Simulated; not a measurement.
# Se4In2Cd, HSE06: a self-consistent calculation at fixed positions

Program: an electronic-structure code (development build), plane waves with its own PAW datasets. The cell is a crystal's, with a point defect. It was generated, and needn't be a real material.

## Input

Lengths are in Å, energies in eV and positions fractional. Keys for the starting density, mixing and convergence are left out.

```yaml
crystal:
  lattice:
    - [0.049595, 5.795162, 0.098251]
    - [6.006759, 0.049595, -0.091454]
    - [3.121789, 2.82181, -5.941733]
  atoms:
    - { symbol: Se, position: [0.375898, 0.412764, 0.716668] }
    - { symbol: In, position: [0.597953, 0.073082, 0.278224] }
    - { symbol: Se, position: [0.915581, 0.885714, 0.69875] }
    - { symbol: Se, position: [0.147043, 0.669121, 0.260471] }
    - { symbol: Cd, position: [0.019459, 0.94397, 0.031434] }
    - { symbol: In, position: [0.725017, 0.261434, 0.525935] }
    - { symbol: Se, position: [0.499446, 0.472865, 0.004523] }
kpoints:
  mp_grid: { grid: [2, 2, 2], shift: [0, 0, 0] }
magnetization:
  spin_polarized: false
scf:
  occupations: { method: fermi_dirac, width: 0.1489 }
hamiltonian:
  pseudopotentials: { kind: paw }
  xc: hse06
basis:
  ecutwfc: 420
```

## Result

The hybrid ran on the mesh above. Its free energy and density were then corrected to a 4×4×3 mesh, by adding the change that a PBE run showed between the two meshes.

- Free energy: -41342.0422 eV per cell, -5906.0060 eV per atom (its zero depends on the PAW datasets)
- Valence electrons: 110
- k-points at the start of the run: 8
- Spin: not polarised

Electrons near each atom are the smooth valence density's integral over a sphere (radii in Å: Se 1.40, In 1.40, Cd 1.40). The spheres may overlap, only waves up to 11 Å⁻¹ are summed, and the values aren't ionic charges.

| Atom | Electrons |
|---|---|
| Se 1 | 14.99 |
| In 2 | 11.43 |
| Se 3 | 14.91 |
| Se 4 | 15.28 |
| Cd 5 | 19.04 |
| In 6 | 11.55 |
| Se 7 | 14.83 |

Long-wave Fourier components of the smooth valence density, as its integral over the cell times exp(-iG·r), in electrons:

| h k l | d, Å | Re | Im |
|---|---|---|---|
| 0 0 1 | 5.940 | 10.4 | 0.35 |
| 0 1 1 | 5.428 | 9.67 | 5.41 |
| 0 1 0 | 5.292 | 3.14 | 2.58 |
| 1 0 0 | 5.278 | 3.61 | 0.50 |
| 1 0 1 | 5.137 | -0.63 | -14.2 |
| 1 1 1 | 4.206 | 13.9 | 0.51 |
| 1 -1 0 | 4.132 | 20.7 | -11.3 |
| 1 -1 -1 | 3.468 | 30.5 | -44.6 |
| 1 1 0 | 3.437 | 41.4 | 47.1 |
| 1 1 2 | 3.428 | 35.0 | -44.1 |
| 0 1 2 | 3.355 | 2.53 | -16.2 |
| 1 0 -1 | 3.323 | 6.73 | -8.43 |
| 1 -1 1 | 3.321 | 25.9 | 30.5 |
| 0 1 -1 | 3.259 | -6.52 | 14.9 |

This state isn't known to be the ground state.
